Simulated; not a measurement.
# ClLuO4Bi2, a composed functional: a self-consistent calculation at fixed positions

Program: an electronic-structure code (development build), plane waves with its own PAW datasets. The cell is a known structure type with other elements put in, at an estimated volume, with no exact symmetry. It was generated, and needn't be a real material.

## Input

Lengths are in Å, energies in eV and positions fractional. Keys for the starting density, mixing and convergence are left out.

```yaml
crystal:
  lattice:
    - [3.56793826, 0.05955659, -0.00949581]
    - [0.05955659, 3.65379733, -0.00374647]
    - [-0.02199492, -0.00867744, 8.61116714]
  atoms:
    - { symbol: Cl, position: [0.032249, 0.040016, 0.488297] }
    - { symbol: Lu, position: [0.994574, 0.04427, 0.998629] }
    - { symbol: O, position: [0.453272, 0.027575, 0.854773] }
    - { symbol: O, position: [0.978836, 0.491117, 0.852619] }
    - { symbol: O, position: [0.5657, 0.997699, 0.16121] }
    - { symbol: O, position: [0.995061, 0.515467, 0.148858] }
    - { symbol: Bi, position: [0.487093, 0.450417, 0.71787] }
    - { symbol: Bi, position: [0.482263, 0.509173, 0.285027] }
kpoints:
  mp_grid: { grid: [5, 5, 2], shift: [0.0, 0.0, 0.0] }
magnetization:
  spin_polarized: false
scf:
  occupations: { method: fermi_dirac, width: 0.0658 }
  lower_state_search: "off"
hamiltonian:
  pseudopotentials: { kind: paw }
  xc: { exchange: { slater: 0.25, rpbe: 0.75 }, correlation: pbe }
basis:
  ecutwfc: 420
```

## Result

- Free energy: -42600.0252 eV per cell, -5325.0031 eV per atom (its zero depends on the PAW datasets)
- Energy extrapolated to zero smearing: -42600.0252 eV per cell
- Valence electrons: 86
- k-points at the start of the run: 26
- Spin: not polarised

Electrons near each atom are the smooth valence density's integral over a sphere (radii in Å: Cl 1.28, Lu 1.40, O 0.95, Bi 1.40). The spheres may overlap, only waves up to 11 Å⁻¹ are summed, and the values aren't ionic charges.

| Atom | Electrons |
|---|---|
| Cl 1 | 6.26 |
| Lu 2 | 23.53 |
| O 3 | 5.88 |
| O 4 | 5.84 |
| O 5 | 5.82 |
| O 6 | 5.82 |
| Bi 7 | 13.10 |
| Bi 8 | 13.03 |

Long-wave Fourier components of the smooth valence density, as its integral over the cell times exp(-iG·r), in electrons:

| h k l | d, Å | Re | Im |
|---|---|---|---|
| 0 0 1 | 8.611 | 25.0 | -0.62 |
| 0 0 2 | 4.306 | -0.48 | 1.84 |
| 0 1 0 | 3.652 | 4.33 | -9.22 |
| 1 0 0 | 3.567 | 5.40 | -0.63 |
| 0 1 -1 | 3.365 | 12.9 | -3.87 |
| 0 1 1 | 3.360 | 21.5 | -4.08 |
| 1 0 -1 | 3.301 | 16.6 | 2.56 |
| 1 0 1 | 3.289 | 20.6 | 2.28 |
| 0 0 3 | 2.870 | 5.79 | 0.88 |
| 0 1 -2 | 2.788 | 30.7 | -4.12 |
| 0 1 2 | 2.783 | 31.8 | -3.02 |
| 1 0 -2 | 2.754 | 30.1 | 0.52 |
| 1 0 2 | 2.740 | 34.9 | 0.57 |
| 1 1 0 | 2.595 | 14.7 | -1.56 |

This state isn't known to be the ground state.
